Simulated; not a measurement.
# S4Tl6Ta, PBE: a self-consistent calculation at fixed positions

Program: an electronic-structure code (development build), plane waves with its own PAW datasets. The system is an isolated atom, molecule or cluster in a periodic box.

## Input

Lengths are in Å, energies in eV and positions fractional. Keys for the starting density, mixing and convergence are left out.

```yaml
crystal:
  lattice:
    - [16.068166, 0.0, 0.0]
    - [0.0, 16.068166, 0.0]
    - [0.0, 0.0, 16.068166]
  atoms:
    - { symbol: S, position: [0.5, 0.327344134, 0.327344134] }
    - { symbol: S, position: [0.327344134, 0.327344134, 0.5] }
    - { symbol: S, position: [0.327344134, 0.5, 0.327344134] }
    - { symbol: S, position: [0.5, 0.5, 0.5] }
    - { symbol: Tl, position: [0.653471881, 0.413672067, 0.413672067] }
    - { symbol: Tl, position: [0.413672067, 0.653471881, 0.413672067] }
    - { symbol: Tl, position: [0.413672067, 0.413672067, 0.653471881] }
    - { symbol: Ta, position: [0.413672067, 0.413672067, 0.413672067] }
    - { symbol: Tl, position: [0.653471881, 0.653471881, 0.413672067] }
    - { symbol: Tl, position: [0.653471881, 0.413672067, 0.653471881] }
    - { symbol: Tl, position: [0.413672067, 0.653471881, 0.653471881] }
kpoints:
  mp_grid: { grid: [1, 1, 1], shift: [0.0, 0.0, 0.0] }
magnetization:
  spin_polarized: false
scf:
  occupations: { method: fermi_dirac, width: 0.0399 }
  lower_state_search: "off"
hamiltonian:
  pseudopotentials: { kind: paw }
  xc: pbe
total_charge: 1
basis:
  ecutwfc: 420
```

## Result

- Free energy: -82201.2775 eV per cell, -7472.8434 eV per atom (its zero depends on the PAW datasets)
- Energy extrapolated to zero smearing: -82201.2156 eV per cell
- Valence electrons: 114
- k-points at the start of the run: 1
- Spin: not polarised

Electrons near each atom are the smooth valence density's integral over a sphere (radii in Å: S 1.32, Tl 1.40, Ta 1.40). The spheres may overlap, only waves up to 11 Å⁻¹ are summed, and the values aren't ionic charges.

| Atom | Electrons |
|---|---|
| S 1 | 5.17 |
| S 2 | 5.17 |
| S 3 | 5.17 |
| S 4 | 5.26 |
| Tl 5 | 11.11 |
| Tl 6 | 11.11 |
| Tl 7 | 11.11 |
| Ta 8 | 11.08 |
| Tl 9 | 11.09 |
| Tl 10 | 11.09 |
| Tl 11 | 11.09 |

Long-wave Fourier components of the smooth valence density, as its integral over the cell times exp(-iG·r), in electrons:

| h k l | d, Å | Re | Im |
|---|---|---|---|
| 0 0 1 | 16.068 | -81.6 | -5.82 |
| 0 1 0 | 16.068 | -81.6 | -5.82 |
| 1 0 0 | 16.068 | -81.6 | -5.82 |
| 0 1 1 | 11.362 | 59.4 | 5.51 |
| 0 1 -1 | 11.362 | 56.7 | 0.00 |
| 1 0 1 | 11.362 | 59.4 | 5.51 |
| 1 0 -1 | 11.362 | 56.7 | 0.00 |
| 1 1 0 | 11.362 | 59.4 | 5.51 |
| 1 -1 0 | 11.362 | 56.7 | 0.00 |
| 1 1 1 | 9.277 | -37.2 | 4.61 |
| 1 1 -1 | 9.277 | -42.9 | -6.53 |
| 1 -1 1 | 9.277 | -42.9 | -6.53 |
| 1 -1 -1 | 9.277 | -42.9 | 6.53 |
| 0 0 2 | 8.034 | 14.6 | 17.4 |

This state isn't known to be the ground state.
